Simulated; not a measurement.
# PdCs2Cl5, r2SCAN: a self-consistent calculation at fixed positions

Program: an electronic-structure code (development build), plane waves with its own PAW datasets. The cell is a crystal's, with a point defect. It was generated, and needn't be a real material.

## Input

Lengths are in Å, energies in eV and positions fractional. Keys for the starting density, mixing and convergence are left out.

```yaml
crystal:
  lattice:
    - [0.12972, 5.236727, 5.104604]
    - [5.167977, 0.159646, 5.074679]
    - [5.288266, 5.327091, 0.039356]
  atoms:
    - { symbol: Pd, position: [0.999448, 0.993574, 0.0052] }
    - { symbol: Cs, position: [0.251094, 0.254372, 0.247746] }
    - { symbol: Cs, position: [0.746385, 0.752569, 0.748419] }
    - { symbol: Cl, position: [0.23999, 0.764578, 0.23255] }
    - { symbol: Cl, position: [0.238469, 0.760546, 0.762378] }
    - { symbol: Cl, position: [0.760982, 0.236335, 0.767573] }
    - { symbol: Cl, position: [0.239497, 0.249521, 0.753141] }
    - { symbol: Cl, position: [0.753705, 0.7645, 0.241005] }
kpoints:
  mp_grid: { grid: [3, 3, 3], shift: [0.5, 0.0, 0.0] }
magnetization:
  spin_polarized: false
scf:
  occupations: { method: methfessel_paxton, width: 0.0222 }
  lower_state_search: "off"
hamiltonian:
  pseudopotentials: { kind: paw }
  xc: r2scan
basis:
  ecutwfc: 500
```

## Result

- Free energy: -23786.4633 eV per cell, -2973.3079 eV per atom (its zero depends on the PAW datasets)
- Energy extrapolated to zero smearing: -23786.4631 eV per cell
- Valence electrons: 71
- k-points at the start of the run: 14
- Spin: not polarised

Electrons near each atom are the smooth valence density's integral over a sphere (radii in Å: Pd 1.40, Cs 1.40, Cl 1.28). The spheres may overlap, only waves up to 11 Å⁻¹ are summed, and the values aren't ionic charges.

| Atom | Electrons |
|---|---|
| Pd 1 | 17.04 |
| Cs 2 | 6.68 |
| Cs 3 | 6.68 |
| Cl 4 | 6.17 |
| Cl 5 | 6.14 |
| Cl 6 | 6.15 |
| Cl 7 | 6.14 |
| Cl 8 | 6.17 |

Long-wave Fourier components of the smooth valence density, as its integral over the cell times exp(-iG·r), in electrons:

| h k l | d, Å | Re | Im |
|---|---|---|---|
| 1 1 1 | 6.064 | 18.2 | 6.23 |
| 0 0 1 | 6.002 | 18.1 | 5.57 |
| 1 0 0 | 5.867 | 17.3 | -5.96 |
| 0 1 0 | 5.822 | 17.6 | 6.58 |
| 1 0 1 | 5.197 | 8.95 | -0.23 |
| 0 1 1 | 5.159 | 20.3 | 0.71 |
| 1 1 0 | 5.070 | 8.82 | 1.05 |
| 1 1 2 | 3.753 | 17.5 | 0.69 |
| 2 1 1 | 3.654 | 8.20 | 0.18 |
| 1 2 1 | 3.618 | 16.9 | 1.46 |
| 1 0 -1 | 3.613 | 16.8 | -0.29 |
| 0 1 -1 | 3.605 | 8.17 | 1.30 |
| 1 -1 0 | 3.576 | 16.7 | -0.31 |
| 2 1 2 | 3.179 | 10.5 | 3.56 |

This state isn't known to be the ground state.
